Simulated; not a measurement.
# Se6Cl2Ag2Bi4Te, PBE: a self-consistent calculation at fixed positions

Program: an electronic-structure code (development build), plane waves with its own PAW datasets. The cell is a crystal's, with a point defect. It was generated, and needn't be a real material.

## Input

Lengths are in Å, energies in eV and positions fractional. Keys for the starting density, mixing and convergence are left out.

```yaml
crystal:
  lattice:
    - [7.98783, 0.032618, 0.115777]
    - [0.016799, 4.184113, 0.076754]
    - [-2.573889, 0.19063, 10.901564]
  atoms:
    - { symbol: Se, position: [0.062285, 0.2434, 0.154588] }
    - { symbol: Se, position: [0.945272, 0.767366, 0.843419] }
    - { symbol: Se, position: [0.204509, 0.266938, 0.674231] }
    - { symbol: Se, position: [0.808348, 0.730617, 0.337414] }
    - { symbol: Cl, position: [0.591276, 0.248905, 0.902746] }
    - { symbol: Cl, position: [0.414616, 0.745465, 0.106894] }
    - { symbol: Ag, position: [0.055557, 0.243116, 0.425708] }
    - { symbol: Ag, position: [0.94126, 0.743219, 0.584693] }
    - { symbol: Se, position: [0.682517, 0.272822, 0.592831] }
    - { symbol: Se, position: [0.315374, 0.771115, 0.419043] }
    - { symbol: Bi, position: [0.538481, 0.247495, 0.340405] }
    - { symbol: Bi, position: [0.461144, 0.745561, 0.647455] }
    - { symbol: Bi, position: [0.187074, 0.254271, 0.931847] }
    - { symbol: Bi, position: [0.810195, 0.756487, 0.06421] }
    - { symbol: Te, position: [0.557805, 0.263199, 0.088395] }
kpoints:
  mp_grid: { grid: [3, 4, 2], shift: [0.0, 0.0, 0.5] }
magnetization:
  spin_polarized: true
scf:
  occupations: { method: fermi_dirac, width: 0.0108 }
hamiltonian:
  pseudopotentials: { kind: paw }
  xc: pbe
total_charge: 1
basis:
  ecutwfc: 420
```

## Result

- Free energy: -106730.2879 eV per cell, -7115.3525 eV per atom (its zero depends on the PAW datasets)
- Energy extrapolated to zero smearing: -106730.2863 eV per cell
- Valence electrons: 223
- k-points at the start of the run: 12
- Spin: collinear, with every site's spin moment under 0.01 μB

Electrons near each atom are the smooth valence density's integral over a sphere (radii in Å: Se 1.40, Cl 1.28, Ag 1.40, Bi 1.40, Te 1.40). The spheres may overlap, only waves up to 11 Å⁻¹ are summed, and the values aren't ionic charges.

| Atom | Electrons |
|---|---|
| Se 1 | 14.85 |
| Se 2 | 14.87 |
| Se 3 | 14.94 |
| Se 4 | 14.91 |
| Cl 5 | 6.42 |
| Cl 6 | 6.39 |
| Ag 7 | 17.88 |
| Ag 8 | 17.88 |
| Se 9 | 14.93 |
| Se 10 | 14.98 |
| Bi 11 | 12.68 |
| Bi 12 | 12.72 |
| Bi 13 | 12.65 |
| Bi 14 | 12.73 |
| Te 15 | 14.54 |

Long-wave Fourier components of the smooth valence density, as its integral over the cell times exp(-iG·r), in electrons:

| h k l | d, Å | Re | Im |
|---|---|---|---|
| 0 0 1 | 10.932 | -23.3 | -5.93 |
| 1 0 0 | 7.800 | 18.7 | 4.61 |
| 1 0 -1 | 7.118 | -13.4 | -3.60 |
| 1 0 1 | 5.786 | 4.68 | 11.6 |
| 0 0 2 | 5.466 | 22.4 | -13.6 |
| 1 0 -2 | 5.014 | -6.70 | -10.4 |
| 0 1 0 | 4.182 | -2.19 | -11.9 |
| 1 0 2 | 4.081 | 11.0 | 13.5 |
| 0 1 1 | 3.954 | -7.06 | -12.9 |
| 2 0 -1 | 3.953 | 3.93 | -3.41 |
| 2 0 0 | 3.900 | 19.8 | -6.91 |
| 0 1 -1 | 3.859 | 10.6 | -9.61 |
| 1 1 0 | 3.711 | -22.3 | 8.14 |
| 1 -1 0 | 3.661 | 26.1 | -13.9 |

This state isn't known to be the ground state.
